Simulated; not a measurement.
# I2Zr2O4H8, PBE: a self-consistent calculation at fixed positions

Program: an electronic-structure code (development build), plane waves with its own PAW datasets. The cell is a known structure type with other elements put in, then strained and with its atoms displaced. It was generated, and needn't be a real material.

## Input

Lengths are in Å, energies in eV and positions fractional. Keys for the starting density, mixing and convergence are left out.

```yaml
crystal:
  lattice:
    - [5.526338, 0.004199, -0.010745]
    - [2.711458, 6.354763, -0.038896]
    - [1.129158, 3.083674, 6.183078]
  atoms:
    - { symbol: I, position: [0.265311, 0.130095, 0.232758] }
    - { symbol: I, position: [0.742769, 0.862749, 0.773917] }
    - { symbol: Zr, position: [0.283552, 0.411304, 0.484993] }
    - { symbol: Zr, position: [0.718196, 0.575747, 0.539888] }
    - { symbol: O, position: [0.994467, 0.709005, 0.288489] }
    - { symbol: O, position: [0.991508, 0.290767, 0.691479] }
    - { symbol: O, position: [0.603614, 0.485643, 0.300676] }
    - { symbol: O, position: [0.387938, 0.523417, 0.695328] }
    - { symbol: H, position: [0.986371, 0.695461, 0.172869] }
    - { symbol: H, position: [0.024751, 0.286964, 0.829726] }
    - { symbol: H, position: [0.060389, 0.839417, 0.265661] }
    - { symbol: H, position: [0.936053, 0.182083, 0.73169] }
    - { symbol: H, position: [0.575866, 0.63854, 0.152702] }
    - { symbol: H, position: [0.44061, 0.384908, 0.807609] }
    - { symbol: H, position: [0.727994, 0.363461, 0.266961] }
    - { symbol: H, position: [0.280198, 0.623366, 0.742289] }
kpoints:
  mp_grid: { grid: [4, 3, 3], shift: [0.5, 0.0, 0.5] }
magnetization:
  spin_polarized: false
scf:
  occupations: { method: fermi_dirac }
  lower_state_search: "off"
hamiltonian:
  pseudopotentials: { kind: paw }
  xc: pbe
basis:
  ecutwfc: 420
```

## Result

- Free energy: -25783.7231 eV per cell, -1611.4827 eV per atom (its zero depends on the PAW datasets)
- Energy extrapolated to zero smearing: -25783.6202 eV per cell
- Valence electrons: 90
- k-points at the start of the run: 18
- Spin: not polarised

Electrons near each atom are the smooth valence density's integral over a sphere (radii in Å: I 1.40, Zr 1.40, O 0.95, H 0.66). The spheres may overlap, only waves up to 11 Å⁻¹ are summed, and the values aren't ionic charges.

| Atom | Electrons |
|---|---|
| I 1 | 15.09 |
| I 2 | 15.09 |
| Zr 3 | 10.62 |
| Zr 4 | 10.82 |
| O 5 | 6.15 |
| O 6 | 6.31 |
| O 7 | 6.03 |
| O 8 | 6.30 |
| H 9 | 1.35 |
| H 10 | 0.96 |
| H 11 | 0.88 |
| H 12 | 1.48 |
| H 13 | 0.84 |
| H 14 | 1.31 |
| H 15 | 1.07 |
| H 16 | 1.32 |

Long-wave Fourier components of the smooth valence density, as its integral over the cell times exp(-iG·r), in electrons:

| h k l | d, Å | Re | Im |
|---|---|---|---|
| 0 0 1 | 6.202 | -21.5 | 1.26 |
| 0 1 0 | 5.701 | -13.0 | 0.00 |
| 0 1 1 | 5.607 | 11.1 | 0.06 |
| 1 0 0 | 5.079 | -2.01 | 0.43 |
| 1 1 0 | 4.749 | -18.2 | -0.36 |
| 1 1 1 | 4.607 | -8.84 | 1.04 |
| 1 0 -1 | 3.983 | 22.2 | 0.50 |
| 1 0 1 | 3.878 | -17.3 | 0.97 |
| 0 1 -1 | 3.498 | 25.8 | 3.07 |
| 0 1 2 | 3.433 | -20.8 | 1.21 |
| 1 2 1 | 3.347 | -4.49 | -0.50 |
| 1 1 -1 | 3.269 | 6.70 | 0.21 |
| 1 -1 -1 | 3.261 | 23.6 | -0.78 |
| 1 -1 0 | 3.249 | 27.9 | -0.86 |

This state isn't known to be the ground state.
